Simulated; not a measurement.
# Cr3AlB4, r2SCAN: a self-consistent calculation at fixed positions

Program: an electronic-structure code (development build), plane waves with its own PAW datasets. The cell is a slab in vacuum. It was generated, and needn't be a real material.

## Input

Lengths are in Å, energies in eV and positions fractional. Keys for the starting density, mixing and convergence are left out.

```yaml
crystal:
  lattice:
    - [3.018589, 0.0, 0.0]
    - [-0.014956, -8.213211, 0.0]
    - [0.0, 0.0, 14.968131]
  atoms:
    - { symbol: Cr, position: [0.492885, 0.998786, 0.154784], spin: 3.0 }
    - { symbol: Cr, position: [0.000495, 0.303151, 0.150499], spin: -3.0 }
    - { symbol: Cr, position: [0.009186, 0.703518, 0.154652], spin: 3.0 }
    - { symbol: Al, position: [0.503647, 0.504087, 0.049019] }
    - { symbol: B, position: [0.003264, 0.104713, 0.051677] }
    - { symbol: B, position: [0.996458, 0.883894, 0.048816] }
    - { symbol: B, position: [0.475105, 0.219011, 0.050308] }
    - { symbol: B, position: [0.505947, 0.77755, 0.050871] }
kpoints:
  mp_grid: { grid: [6, 3, 1], shift: [0.0, 0.5, 0.0] }
magnetization:
  spin_polarized: true
scf:
  occupations: { method: fermi_dirac, width: 0.0268 }
hamiltonian:
  pseudopotentials: { kind: paw }
  xc: r2scan
basis:
  ecutwfc: 500
```

## Result

- Free energy: -11308.5849 eV per cell, -1413.5731 eV per atom (its zero depends on the PAW datasets)
- Energy extrapolated to zero smearing: -11308.5826 eV per cell
- Valence electrons: 57
- k-points at the start of the run: 10
- Spin: collinear
- Total spin moment of the cell: about -3.0 μB

Electrons near each atom are the smooth valence density's integral over a sphere (radii in Å: Cr 1.40, Al 1.40, B 1.15). The spheres may overlap, only waves up to 11 Å⁻¹ are summed, and the values aren't ionic charges. The spin moments are the program's own, from other spheres that don't overlap.

| Atom | Electrons | Spin moment, μB |
|---|---|---|
| Cr 1 | 13.23 | 3.17 |
| Cr 2 | 13.26 | -2.94 |
| Cr 3 | 13.27 | -2.92 |
| Al 4 | 2.11 | 0.03 |
| B 5 | 3.11 | 0.02 |
| B 6 | 3.14 | 0.04 |
| B 7 | 2.97 | 0.05 |
| B 8 | 3.06 | 0.06 |

Long-wave Fourier components of the smooth valence density, as its integral over the cell times exp(-iG·r), in electrons:

| h k l | d, Å | Re | Im |
|---|---|---|---|
| 0 0 1 | 14.968 | 37.2 | -38.2 |
| 0 1 0 | 8.213 | 7.90 | 0.51 |
| 0 0 2 | 7.484 | -3.03 | -44.0 |
| 0 1 1 | 7.200 | 5.82 | -4.89 |
| 0 1 -1 | 7.200 | 4.93 | 5.12 |
| 0 1 2 | 5.532 | 0.42 | -6.28 |
| 0 1 -2 | 5.532 | 0.18 | 5.37 |
| 0 0 3 | 4.989 | -28.2 | -17.8 |
| 0 1 3 | 4.264 | -3.36 | -2.95 |
| 0 1 -3 | 4.264 | -2.09 | 2.35 |
| 0 2 0 | 4.107 | -8.77 | 0.84 |
| 0 2 1 | 3.960 | -5.21 | 6.59 |
| 0 2 -1 | 3.960 | -6.42 | -5.42 |
| 0 0 4 | 3.742 | -22.0 | 12.6 |

This state isn't known to be the ground state.
